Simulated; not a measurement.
# Lu2Cd4, r2SCAN: a self-consistent calculation at fixed positions

Program: an electronic-structure code (development build), plane waves with its own PAW datasets. The cell is a known structure type with other elements put in, then strained and with its atoms displaced. It was generated, and needn't be a real material.

## Input

Lengths are in Å, energies in eV and positions fractional. Keys for the starting density, mixing and convergence are left out.

```yaml
crystal:
  lattice:
    - [0.123266, 4.720646, 4.736345]
    - [4.553654, 0.086608, 4.773004]
    - [4.619371, 4.823022, 0.02089]
  atoms:
    - { symbol: Lu, position: [0.976203, 0.9999, 0.015083] }
    - { symbol: Lu, position: [0.237856, 0.279371, 0.246704] }
    - { symbol: Cd, position: [0.62839, 0.634972, 0.616322] }
    - { symbol: Cd, position: [0.131638, 0.589538, 0.643589] }
    - { symbol: Cd, position: [0.62667, 0.624131, 0.131994] }
    - { symbol: Cd, position: [0.638521, 0.131215, 0.612856] }
kpoints:
  mp_grid: { grid: [4, 4, 4], shift: [0.5, 0.5, 0.0] }
magnetization:
  spin_polarized: false
scf:
  occupations: { method: fermi_dirac }
  lower_state_search: "off"
hamiltonian:
  pseudopotentials: { kind: paw }
  xc: r2scan
basis:
  ecutwfc: 500
```

## Result

- Free energy: -62558.5392 eV per cell, -10426.4232 eV per atom (its zero depends on the PAW datasets)
- Energy extrapolated to zero smearing: -62558.4672 eV per cell
- Valence electrons: 130
- k-points at the start of the run: 32
- Spin: not polarised

Electrons near each atom are the smooth valence density's integral over a sphere (radii in Å: Lu 1.40, Cd 1.40). The spheres may overlap, only waves up to 11 Å⁻¹ are summed, and the values aren't ionic charges.

| Atom | Electrons |
|---|---|
| Lu 1 | 22.50 |
| Lu 2 | 22.50 |
| Cd 3 | 18.58 |
| Cd 4 | 18.59 |
| Cd 5 | 18.58 |
| Cd 6 | 18.58 |

Long-wave Fourier components of the smooth valence density, as the integral over the cell of the density times exp(-iG·r), in electrons:

| h k l | d, Å | Re | Im |
|---|---|---|---|
| 1 1 1 | 5.475 | -1.23 | -1.90 |
| 0 0 1 | 5.441 | -3.35 | 0.21 |
| 0 1 0 | 5.337 | -9.26 | 0.69 |
| 1 0 0 | 5.281 | -0.75 | 7.26 |
| 1 1 0 | 4.744 | -2.56 | 5.05 |
| 1 0 1 | 4.726 | 4.04 | -1.11 |
| 0 1 1 | 4.522 | 1.82 | 1.50 |
| 0 1 -1 | 3.354 | 34.8 | 2.11 |
| 2 1 1 | 3.342 | 35.4 | 1.12 |
| 1 1 2 | 3.336 | 35.9 | -1.29 |
| 1 2 1 | 3.294 | 34.5 | 2.16 |
| 1 0 -1 | 3.253 | 34.7 | 0.41 |
| 1 -1 0 | 3.202 | 34.8 | 11.9 |
| 2 1 2 | 2.873 | 33.8 | -34.5 |

This state isn't known to be the ground state.
